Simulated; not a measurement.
# Ta2Ag2Bi2, PBE: a self-consistent calculation at fixed positions

Program: an electronic-structure code (development build), plane waves with its own PAW datasets. The cell is a known structure type with other elements put in, then strained and with its atoms displaced. It was generated, and needn't be a real material.

## Input

Lengths are in Å, energies in eV and positions fractional. Keys for the starting density, mixing and convergence are left out.

```yaml
crystal:
  lattice:
    - [4.675427, -0.115066, -0.039677]
    - [-2.437363, 3.963571, 0.012974]
    - [-0.069003, -0.013784, 7.375326]
  atoms:
    - { symbol: Ta, position: [0.973425, 0.968954, 0.006451] }
    - { symbol: Ta, position: [0.003664, 0.001736, 0.498187] }
    - { symbol: Ag, position: [0.344078, 0.639472, 0.254621] }
    - { symbol: Ag, position: [0.649624, 0.306783, 0.744402] }
    - { symbol: Bi, position: [0.349661, 0.680301, 0.730112] }
    - { symbol: Bi, position: [0.686977, 0.32247, 0.261543] }
kpoints:
  mp_grid: { grid: [5, 5, 3], shift: [0.0, 0.5, 0.5] }
magnetization:
  spin_polarized: false
scf:
  occupations: { method: fermi_dirac }
  lower_state_search: "off"
hamiltonian:
  pseudopotentials: { kind: paw }
  xc: pbe
basis:
  ecutwfc: 420
```

## Result

- Free energy: -59832.2976 eV per cell, -9972.0496 eV per atom (its zero depends on the PAW datasets)
- Energy extrapolated to zero smearing: -59832.1664 eV per cell
- Valence electrons: 94
- k-points at the start of the run: 38
- Spin: not polarised

Electrons near each atom are the smooth valence density's integral over a sphere (radii in Å: Ta 1.40, Ag 1.40, Bi 1.40). The spheres may overlap, only waves up to 11 Å⁻¹ are summed, and the values aren't ionic charges.

| Atom | Electrons |
|---|---|
| Ta 1 | 10.78 |
| Ta 2 | 10.89 |
| Ag 3 | 18.29 |
| Ag 4 | 18.29 |
| Bi 5 | 13.04 |
| Bi 6 | 13.02 |

Long-wave Fourier components of the smooth valence density, as its integral over the cell times exp(-iG·r), in electrons:

| h k l | d, Å | Re | Im |
|---|---|---|---|
| 0 0 1 | 7.374 | -3.75 | -0.67 |
| 1 -1 0 | 4.099 | -6.94 | 2.82 |
| 1 0 0 | 3.922 | -9.98 | 2.02 |
| 0 1 0 | 3.902 | -6.60 | -0.87 |
| 0 0 2 | 3.687 | -31.3 | -1.64 |
| 1 -1 -1 | 3.604 | -8.84 | 1.97 |
| 1 -1 1 | 3.562 | 11.5 | -3.18 |
| 1 0 -1 | 3.488 | 8.26 | 4.37 |
| 0 1 -1 | 3.455 | -6.39 | -2.51 |
| 0 1 1 | 3.443 | 8.39 | 5.07 |
| 1 0 1 | 3.438 | -5.71 | -0.94 |
| 1 -1 -2 | 2.760 | 28.4 | -2.52 |
| 1 -1 2 | 2.723 | 29.9 | -2.30 |
| 1 0 -2 | 2.710 | 32.2 | -0.18 |

This state isn't known to be the ground state.
